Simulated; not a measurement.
# Cd4S4Se, PBE: a self-consistent calculation at fixed positions

Program: an electronic-structure code (development build), plane waves with its own PAW datasets. The cell is a crystal's, with a point defect. It was generated, and needn't be a real material.

## Input

Lengths are in Å, energies in eV and positions fractional. Keys for the starting density, mixing and convergence are left out.

```yaml
crystal:
  lattice:
    - [-3.036754, 5.915562, 2.996638]
    - [3.004354, -3.010418, 6.06615]
    - [3.045813, 2.980223, -0.035826]
  atoms:
    - { symbol: Cd, position: [0.028572, 0.012659, 0.98334] }
    - { symbol: Cd, position: [0.002631, 0.497664, 0.495264] }
    - { symbol: Cd, position: [0.471731, 0.747275, 0.775586] }
    - { symbol: Cd, position: [0.503095, 0.254331, 0.22719] }
    - { symbol: S, position: [0.133144, 0.189515, 0.421958] }
    - { symbol: S, position: [0.125567, 0.708671, 0.94113] }
    - { symbol: S, position: [0.614425, 0.956969, 0.212239] }
    - { symbol: S, position: [0.610863, 0.445898, 0.701485] }
    - { symbol: Se, position: [0.765675, 0.142391, 0.656176] }
kpoints:
  mp_grid: { grid: [3, 3, 5], shift: [0.0, 0.0, 0.5] }
magnetization:
  spin_polarized: true
scf:
  occupations: { method: fermi_dirac, width: 0.0965 }
hamiltonian:
  pseudopotentials: { kind: paw }
  xc: pbe
total_charge: -1
basis:
  ecutwfc: 420
```

## Result

- Free energy: -42087.0351 eV per cell, -4676.3372 eV per atom (its zero depends on the PAW datasets)
- Energy extrapolated to zero smearing: -42086.9625 eV per cell
- Valence electrons: 121
- k-points at the start of the run: 23
- Spin: collinear, with every site's spin moment under 0.01 μB

Electrons near each atom are the smooth valence density's integral over a sphere (radii in Å: Cd 1.40, S 1.32, Se 1.40). The spheres may overlap, only waves up to 11 Å⁻¹ are summed, and the values aren't ionic charges.

| Atom | Electrons |
|---|---|
| Cd 1 | 18.78 |
| Cd 2 | 18.67 |
| Cd 3 | 18.82 |
| Cd 4 | 18.85 |
| S 5 | 5.43 |
| S 6 | 5.40 |
| S 7 | 5.36 |
| S 8 | 5.36 |
| Se 9 | 15.13 |

Long-wave Fourier components of the smooth valence density, as its integral over the cell times exp(-iG·r), in electrons:

| h k l | d, Å | Re | Im |
|---|---|---|---|
| 0 1 0 | 7.304 | 9.15 | -13.4 |
| 1 0 0 | 6.931 | 0.57 | 7.51 |
| 1 -1 0 | 5.510 | -12.6 | 7.64 |
| 1 1 0 | 4.653 | 15.1 | 3.57 |
| 0 0 1 | 4.104 | -2.46 | 11.3 |
| 1 0 1 | 4.041 | -12.8 | -7.89 |
| 0 2 0 | 3.652 | -2.76 | -13.7 |
| 0 1 1 | 3.647 | 2.91 | 12.2 |
| 1 -1 1 | 3.620 | -1.94 | -14.3 |
| 0 1 -1 | 3.512 | 46.9 | 9.47 |
| 1 -2 0 | 3.481 | 44.3 | 13.1 |
| 2 0 0 | 3.465 | 45.7 | -11.7 |
| 1 1 1 | 3.457 | 48.7 | 17.7 |
| 2 -1 0 | 3.357 | -4.82 | -10.6 |

This state isn't known to be the ground state.
